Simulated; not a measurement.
# NH3, r2SCAN: a self-consistent calculation at fixed positions

Program: an electronic-structure code (development build), plane waves with its own PAW datasets. The system is an isolated atom, molecule or cluster in a periodic box.

## Input

Lengths are in Å, energies in eV and positions fractional. Keys for the starting density, mixing and convergence are left out.

```yaml
crystal:
  lattice:
    - [8.799777, 0.0, 0.0]
    - [0.0, 8.271263, 0.0]
    - [0.0, 0.0, 8.533923]
  atoms:
    - { symbol: "N", position: [0.519369771, 0.535678173, 0.537273855] }
    - { symbol: H, position: [0.551160102, 0.559357856, 0.427079901] }
    - { symbol: H, position: [0.414177229, 0.483044562, 0.527549194] }
    - { symbol: H, position: [0.585822771, 0.440642144, 0.572920099] }
kpoints:
  mp_grid: { grid: [1, 1, 1], shift: [0.0, 0.0, 0.0] }
magnetization:
  spin_polarized: false
scf:
  occupations: { method: fermi_dirac }
  lower_state_search: "off"
hamiltonian:
  pseudopotentials: { kind: paw }
  xc: r2scan
basis:
  ecutwfc: 500
```

## Result

- Free energy: -433.6396 eV per cell, -108.4099 eV per atom (its zero depends on the PAW datasets)
- Energy extrapolated to zero smearing: -433.6396 eV per cell
- Valence electrons: 8
- k-points at the start of the run: 1
- Spin: not polarised

Electrons near each atom are the smooth valence density's integral over a sphere (radii in Å: N 1.02, H 0.66). The spheres may overlap, only waves up to 11 Å⁻¹ are summed, and the values aren't ionic charges.

| Atom | Electrons |
|---|---|
| N 1 | 5.45 |
| H 2 | 1.00 |
| H 3 | 0.95 |
| H 4 | 0.95 |

Long-wave Fourier components of the smooth valence density, as its integral over the cell times exp(-iG·r), in electrons:

| h k l | d, Å | Re | Im |
|---|---|---|---|
| 1 0 0 | 8.800 | -7.32 | 0.88 |
| 0 0 1 | 8.534 | -7.24 | 1.39 |
| 0 1 0 | 8.271 | -7.25 | 1.13 |
| 1 0 1 | 6.126 | 6.48 | -2.03 |
| 1 0 -1 | 6.126 | 6.78 | 0.49 |
| 1 1 0 | 6.027 | 6.51 | -1.86 |
| 1 -1 0 | 6.027 | 6.77 | 0.30 |
| 0 1 1 | 5.939 | 6.48 | -2.27 |
| 0 1 -1 | 5.939 | 6.68 | 0.24 |
| 1 1 1 | 4.923 | -5.68 | 2.84 |
| 1 1 -1 | 4.923 | -6.15 | 0.47 |
| 1 -1 1 | 4.923 | -6.12 | 0.80 |
| 1 -1 -1 | 4.923 | -6.18 | -1.41 |
| 2 0 0 | 4.400 | 5.60 | -1.48 |

This state isn't known to be the ground state.
